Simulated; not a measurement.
# OsO2, PBE: a self-consistent calculation at fixed positions

Program: an electronic-structure code (development build), plane waves with its own PAW datasets. The cell is a known structure type with other elements put in, then strained and with its atoms displaced. It was generated, and needn't be a real material.

## Input

Lengths are in Å, energies in eV and positions fractional. Keys for the starting density, mixing and convergence are left out.

```yaml
crystal:
  lattice:
    - [-0.054753, 2.47697, 2.469336]
    - [2.481425, -0.068083, 2.482666]
    - [2.440204, 2.44908, -0.026863]
  atoms:
    - { symbol: Os, position: [0.014866, 0.042822, 0.002301] }
    - { symbol: O, position: [0.262652, 0.292494, 0.279048] }
    - { symbol: O, position: [0.6958, 0.801097, 0.730258] }
kpoints:
  mp_grid: { grid: [6, 6, 6], shift: [0.5, 0.5, 0.0] }
magnetization:
  spin_polarized: false
scf:
  occupations: { method: fermi_dirac, width: 0.0419 }
  lower_state_search: "off"
hamiltonian:
  pseudopotentials: { kind: paw }
  xc: pbe
basis:
  ecutwfc: 420
```

## Result

- Free energy: -12515.7786 eV per cell, -4171.9262 eV per atom (its zero depends on the PAW datasets)
- Energy extrapolated to zero smearing: -12515.7776 eV per cell
- Valence electrons: 28
- k-points at the start of the run: 108
- Spin: not polarised

Electrons near each atom are the smooth valence density's integral over a sphere (radii in Å: Os 1.40, O 0.95). The spheres may overlap, only waves up to 11 Å⁻¹ are summed, and the values aren't ionic charges.

| Atom | Electrons |
|---|---|
| Os 1 | 14.88 |
| O 2 | 5.67 |
| O 3 | 5.69 |

Long-wave Fourier components of the smooth valence density, as its integral over the cell times exp(-iG·r), in electrons:

| h k l | d, Å | Re | Im |
|---|---|---|---|
| 0 1 0 | 2.924 | 8.63 | -2.38 |
| 1 0 0 | 2.903 | 6.86 | -1.03 |
| 0 0 1 | 2.860 | 7.24 | -0.08 |
| 1 1 1 | 2.819 | 10.5 | -3.60 |
| 1 0 1 | 2.495 | 0.14 | -1.52 |
| 1 1 0 | 2.489 | -0.60 | -1.37 |
| 0 1 1 | 2.487 | -0.19 | 0.38 |
| 1 -1 0 | 1.796 | 8.59 | 2.76 |
| 0 1 -1 | 1.777 | 8.64 | -2.30 |
| 1 0 -1 | 1.764 | 8.83 | 0.46 |
| 1 2 1 | 1.754 | 7.19 | -4.51 |
| 2 1 1 | 1.748 | 7.56 | -2.00 |
| 1 1 2 | 1.728 | 7.54 | -2.35 |
| 1 -1 1 | 1.526 | 1.40 | -0.12 |

This state isn't known to be the ground state.
